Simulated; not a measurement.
# CsSmS2, PBEsol: a self-consistent calculation at fixed positions

Program: an electronic-structure code (development build), plane waves with its own PAW datasets. The cell is a known structure type with other elements put in, at an estimated volume. It was generated, and needn't be a real material.

## Input

Lengths are in Å, energies in eV and positions fractional. Keys for the starting density, mixing and convergence are left out.

```yaml
crystal:
  lattice:
    - [2.08660931, 3.61410803, 0.0]
    - [-2.08660931, 3.61410803, 0.0]
    - [-2.08660931, 1.2046993, 8.12255214]
  atoms:
    - { symbol: Cs, position: [0.0, 0.0, 0.0] }
    - { symbol: Sm, position: [0.5, 0.0, 0.5], spin: 5, spin_axis: [1.0, 0.0, 0.0] }
    - { symbol: S, position: [0.2336, 0.5328, 0.7008] }
    - { symbol: S, position: [0.7664, 0.4672, 0.2992] }
kpoints:
  mp_grid: { grid: [5, 5, 3], shift: [0.0, 0.0, 0.5] }
magnetization:
  noncollinear: true
  spin_orbit: false
  spin_spiral: { q: [0.0, 0.0, 0.0] }
scf:
  occupations: { method: fermi_dirac }
hamiltonian:
  pseudopotentials: { kind: paw }
  xc: pbesol
basis:
  ecutwfc: 420
```

## Result

- Free energy: -15507.0507 eV per cell, -3876.7627 eV per atom (its zero depends on the PAW datasets)
- Energy extrapolated to zero smearing: -15506.9145 eV per cell
- Valence electrons: 37
- k-points at the start of the run: 24
- Spin: spinor wavefunctions

Electrons near each atom are the smooth valence density's integral over a sphere (radii in Å: Cs 1.40, Sm 1.40, S 1.32). The spheres may overlap, only waves up to 11 Å⁻¹ are summed, and the values aren't ionic charges. The spin moments are the program's own, under a smooth weight round each atom that overlaps its neighbours', so an atom can show some of a neighbour's spin and they needn't add up to the total. Each is in the spiral's frame at its atom.

| Atom | Electrons | Spin moment (x, y, z), μB |
|---|---|---|
| Cs 1 | 6.71 | -0.01, 0.00, 0.00 |
| Sm 2 | 13.60 | 5.05, 0.00, 0.00 |
| S 3 | 5.27 | -0.13, 0.00, 0.00 |
| S 4 | 5.27 | -0.13, 0.00, 0.00 |

Long-wave Fourier components of the smooth valence density, as its integral over the cell times exp(-iG·r), in electrons:

| h k l | d, Å | Re | Im |
|---|---|---|---|
| 0 0 1 | 8.123 | -10.2 | 0.00 |
| 0 0 2 | 4.061 | 9.18 | 0.00 |
| 0 1 1 | 3.575 | -5.23 | 0.00 |
| 1 0 0 | 3.575 | -5.23 | 0.00 |
| 1 1 0 | 3.575 | -5.23 | 0.00 |
| 0 1 0 | 3.465 | 7.17 | 0.00 |
| 1 0 -1 | 3.465 | 7.17 | 0.00 |
| 1 1 1 | 3.465 | 7.17 | 0.00 |
| 0 1 2 | 3.108 | 17.4 | 0.00 |
| 1 0 1 | 3.108 | 17.4 | 0.00 |
| 1 1 -1 | 3.108 | 17.4 | 0.00 |
| 0 1 -1 | 2.903 | -3.16 | 0.00 |
| 1 0 -2 | 2.903 | -3.16 | 0.00 |
| 1 1 2 | 2.903 | -3.16 | 0.00 |

This state isn't known to be the ground state. An open f shell has many self-consistent states, and a run often ends in a higher one.
